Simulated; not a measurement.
# Pb2Pt4O7S, r2SCAN: a self-consistent calculation at fixed positions

Program: an electronic-structure code (development build), plane waves with its own PAW datasets. The cell is a crystal's, with a point defect. It was generated, and needn't be a real material.

## Input

Lengths are in Å, energies in eV and positions fractional. Keys for the starting density, mixing and convergence are left out.

```yaml
crystal:
  lattice:
    - [6.289114, 0.004165, -0.00299]
    - [-2.912036, 6.183254, 0.02589]
    - [-1.843057, -1.636362, 5.130645]
  atoms:
    - { symbol: Pb, position: [0.753794, 0.840453, 0.143704] }
    - { symbol: Pb, position: [0.2859, 0.13677, 0.888787] }
    - { symbol: Pt, position: [0.011719, 0.50988, 0.478022] }
    - { symbol: Pt, position: [0.502344, 0.99962, 0.525279] }
    - { symbol: Pt, position: [0.994341, 0.506586, 0.008091] }
    - { symbol: Pt, position: [0.522472, 0.504649, 0.502233] }
    - { symbol: O, position: [0.600485, 0.286769, 0.352473] }
    - { symbol: O, position: [0.37433, 0.717126, 0.645085] }
    - { symbol: O, position: [0.382501, 0.527235, 0.147503] }
    - { symbol: S, position: [0.697131, 0.517731, 0.862986] }
    - { symbol: O, position: [0.186834, 0.878065, 0.182671] }
    - { symbol: O, position: [0.84232, 0.159482, 0.832012] }
    - { symbol: O, position: [0.08967, 0.257992, 0.445753] }
    - { symbol: O, position: [0.872731, 0.713608, 0.495658] }
kpoints:
  mp_grid: { grid: [4, 3, 4], shift: [0.5, 0.5, 0.5] }
magnetization:
  spin_polarized: false
scf:
  occupations: { method: gaussian, width: 0.026 }
  lower_state_search: "off"
hamiltonian:
  pseudopotentials: { kind: paw }
  xc: r2scan
total_charge: -2
basis:
  ecutwfc: 500
```

## Result

- Free energy: -78835.4620 eV per cell, -5631.1044 eV per atom (its zero depends on the PAW datasets)
- Energy extrapolated to zero smearing: -78835.4617 eV per cell
- Valence electrons: 150
- k-points at the start of the run: 24
- Spin: not polarised

Electrons near each atom are the smooth valence density's integral over a sphere (radii in Å: Pb 1.40, Pt 1.40, O 0.95, S 1.32). The spheres may overlap, only waves up to 11 Å⁻¹ are summed, and the values aren't ionic charges.

| Atom | Electrons |
|---|---|
| Pb 1 | 12.13 |
| Pb 2 | 11.90 |
| Pt 3 | 17.60 |
| Pt 4 | 17.23 |
| Pt 5 | 17.78 |
| Pt 6 | 17.84 |
| O 7 | 5.71 |
| O 8 | 5.74 |
| O 9 | 5.74 |
| S 10 | 7.59 |
| O 11 | 5.65 |
| O 12 | 5.66 |
| O 13 | 5.61 |
| O 14 | 5.76 |

Long-wave Fourier components of the smooth valence density, as its integral over the cell times exp(-iG·r), in electrons:

| h k l | d, Å | Re | Im |
|---|---|---|---|
| 0 1 0 | 5.901 | -24.5 | 3.57 |
| 1 -1 0 | 5.445 | -12.7 | -5.82 |
| 1 0 0 | 5.172 | -2.09 | 2.54 |
| 0 0 1 | 5.136 | -20.2 | -4.96 |
| 1 0 -1 | 4.774 | 18.0 | 3.34 |
| 0 1 -1 | 4.621 | -1.45 | -6.22 |
| 1 -1 -1 | 4.082 | 7.60 | 3.22 |
| 1 -1 1 | 3.466 | 7.11 | -6.29 |
| 1 1 -1 | 3.426 | -13.3 | -0.08 |
| 0 1 1 | 3.402 | 14.9 | 3.39 |
| 1 -2 0 | 3.380 | 3.14 | -2.28 |
| 1 1 0 | 3.187 | -22.4 | -2.68 |
| 1 0 1 | 3.061 | 20.4 | -5.57 |
| 2 -1 -1 | 3.038 | -28.0 | -8.51 |

This state isn't known to be the ground state.
